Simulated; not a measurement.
# Rh8P4, r2SCAN: a self-consistent calculation at fixed positions

Program: an electronic-structure code (development build), plane waves with its own PAW datasets. The cell is a crystal's, with a point defect. It was generated, and needn't be a real material.

## Input

Lengths are in Å, energies in eV and positions fractional. Keys for the starting density, mixing and convergence are left out.

```yaml
crystal:
  lattice:
    - [-2.843753, 2.752251, 5.215516]
    - [2.881129, -2.704417, 5.210287]
    - [2.746757, 2.61265, 0.021303]
  atoms:
    - { symbol: Rh, position: [0.122984, 0.119006, 0.51886] }
    - { symbol: Rh, position: [0.115737, 0.633136, 0.999392] }
    - { symbol: Rh, position: [0.631479, 0.124972, 0.015742] }
    - { symbol: Rh, position: [0.62196, 0.622366, 0.515882] }
    - { symbol: P, position: [0.380187, 0.378273, 0.48789] }
    - { symbol: Rh, position: [0.374055, 0.873144, 0.003628] }
    - { symbol: Rh, position: [0.88044, 0.372947, 0.004343] }
    - { symbol: Rh, position: [0.875602, 0.874471, 0.512664] }
    - { symbol: P, position: [0.001779, 0.992797, 0.002649] }
    - { symbol: P, position: [0.005897, 0.501858, 0.503361] }
    - { symbol: P, position: [0.494762, 0.999451, 0.504771] }
    - { symbol: Rh, position: [0.509225, 0.496106, 0.984603] }
kpoints:
  mp_grid: { grid: [3, 3, 5], shift: [0.5, 0.0, 0.5] }
magnetization:
  spin_polarized: false
scf:
  occupations: { method: methfessel_paxton, width: 0.0526 }
  lower_state_search: "off"
hamiltonian:
  pseudopotentials: { kind: paw }
  xc: r2scan
basis:
  ecutwfc: 500
```

## Result

- Free energy: -54360.3897 eV per cell, -4530.0325 eV per atom (its zero depends on the PAW datasets)
- Energy extrapolated to zero smearing: -54360.3899 eV per cell
- Valence electrons: 156
- k-points at the start of the run: 23
- Spin: not polarised

Electrons near each atom are the smooth valence density's integral over a sphere (radii in Å: Rh 1.40, P 1.39). The spheres may overlap, only waves up to 11 Å⁻¹ are summed, and the values aren't ionic charges.

| Atom | Electrons |
|---|---|
| Rh 1 | 16.87 |
| Rh 2 | 16.96 |
| Rh 3 | 16.89 |
| Rh 4 | 17.06 |
| P 5 | 5.13 |
| Rh 6 | 16.93 |
| Rh 7 | 16.92 |
| Rh 8 | 16.93 |
| P 9 | 6.00 |
| P 10 | 5.75 |
| P 11 | 5.71 |
| Rh 12 | 17.62 |

Long-wave Fourier components of the smooth valence density, as the integral over the cell of the density times exp(-iG·r), in electrons:

| h k l | d, Å | Re | Im |
|---|---|---|---|
| 1 0 0 | 6.301 | -1.88 | 9.13 |
| 0 1 0 | 6.291 | -2.56 | 8.68 |
| 1 1 0 | 5.213 | 12.8 | -11.2 |
| 1 -1 0 | 3.950 | -0.01 | -1.85 |
| 0 0 1 | 3.786 | 20.1 | 3.04 |
| 0 1 1 | 3.312 | -17.2 | -7.73 |
| 1 0 -1 | 3.292 | -15.0 | -5.97 |
| 1 0 1 | 3.200 | -14.3 | -4.86 |
| 2 1 0 | 3.183 | -17.6 | 8.32 |
| 0 1 -1 | 3.180 | -14.0 | -5.64 |
| 1 2 0 | 3.179 | -15.4 | 6.52 |
| 2 0 0 | 3.151 | 18.8 | -10.5 |
| 0 2 0 | 3.145 | 16.5 | -8.45 |
| 1 1 1 | 3.080 | 17.8 | 9.65 |

This state isn't known to be the ground state.
